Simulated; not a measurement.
# O6Pb2Ti2, PBE +U: a self-consistent calculation at fixed positions

Program: an electronic-structure code (development build), plane waves with its own PAW datasets. The cell matches entry 1521255 of the Crystallography Open Database, at 1.024 times its volume per atom.

## Input

Lengths are in Å, energies in eV and positions fractional. Keys for the starting density, mixing and convergence are left out.

```yaml
crystal:
  lattice:
    - [3.93482165, 3.93482165, 0.0]
    - [3.93482165, -3.93482165, 0.0]
    - [0.0, 0.0, 4.16755054]
  atoms:
    - { symbol: O, position: [0.25, 0.25, 0.613] }
    - { symbol: O, position: [0.75, 0.75, 0.613] }
    - { symbol: O, position: [0.25, 0.75, 0.613] }
    - { symbol: O, position: [0.75, 0.25, 0.613] }
    - { symbol: O, position: [0.0, 0.5, 0.1339] }
    - { symbol: O, position: [0.5, 0.0, 0.1339] }
    - { symbol: Pb, position: [0.0, 0.0, 0.0] }
    - { symbol: Pb, position: [0.5, 0.5, 0.0] }
    - { symbol: Ti, position: [0.0, 0.5, 0.5281] }
    - { symbol: Ti, position: [0.5, 0.0, 0.5281] }
kpoints:
  mp_grid: { grid: [3, 3, 4], shift: [0.0, 0.0, 0.0] }
magnetization:
  spin_polarized: true
scf:
  occupations: { method: fermi_dirac }
hamiltonian:
  pseudopotentials: { kind: paw }
  xc: pbe
  hubbard:
    projectors: all-electron-ortho-atomic
    sites: [{ species: Ti, l: d, u_eff: 6.67 }]
basis:
  ecutwfc: 420
```

## Result

- Free energy: -32213.1673 eV per cell, -3221.3167 eV per atom (its zero depends on the PAW datasets)
- Energy extrapolated to zero smearing: -32213.1673 eV per cell
- Valence electrons: 88
- k-points at the start of the run: 9
- Spin: collinear, with every site's spin moment under 0.01 μB

Electrons near each atom are the smooth valence density's integral over a sphere (radii in Å: O 0.95, Pb 1.40, Ti 1.40). The spheres may overlap, only waves up to 11 Å⁻¹ are summed, and the values aren't ionic charges.

| Atom | Electrons |
|---|---|
| O 1 | 5.73 |
| O 2 | 5.73 |
| O 3 | 5.73 |
| O 4 | 5.73 |
| O 5 | 5.82 |
| O 6 | 5.82 |
| Pb 7 | 11.83 |
| Pb 8 | 11.83 |
| Ti 9 | 12.24 |
| Ti 10 | 12.24 |

Long-wave Fourier components of the smooth valence density, as its integral over the cell times exp(-iG·r), in electrons:

| h k l | d, Å | Re | Im |
|---|---|---|---|
| 0 0 1 | 4.168 | -6.83 | 8.84 |
| 1 1 0 | 3.935 | -8.49 | 0.00 |
| 1 -1 0 | 3.935 | -8.49 | 0.00 |
| 1 1 1 | 2.861 | 21.8 | 4.14 |
| 1 1 -1 | 2.861 | 21.8 | -4.14 |
| 1 -1 1 | 2.861 | 21.8 | 4.14 |
| 1 -1 -1 | 2.861 | 21.8 | -4.14 |
| 0 2 0 | 2.782 | 18.5 | 0.00 |
| 2 0 0 | 2.782 | 18.5 | 0.00 |
| 0 2 1 | 2.314 | 15.7 | -13.1 |
| 0 2 -1 | 2.314 | 15.7 | 13.1 |
| 2 0 1 | 2.314 | 15.7 | -13.1 |
| 2 0 -1 | 2.314 | 15.7 | 13.1 |
| 0 0 2 | 2.084 | 19.7 | -22.7 |

This state isn't known to be the ground state.
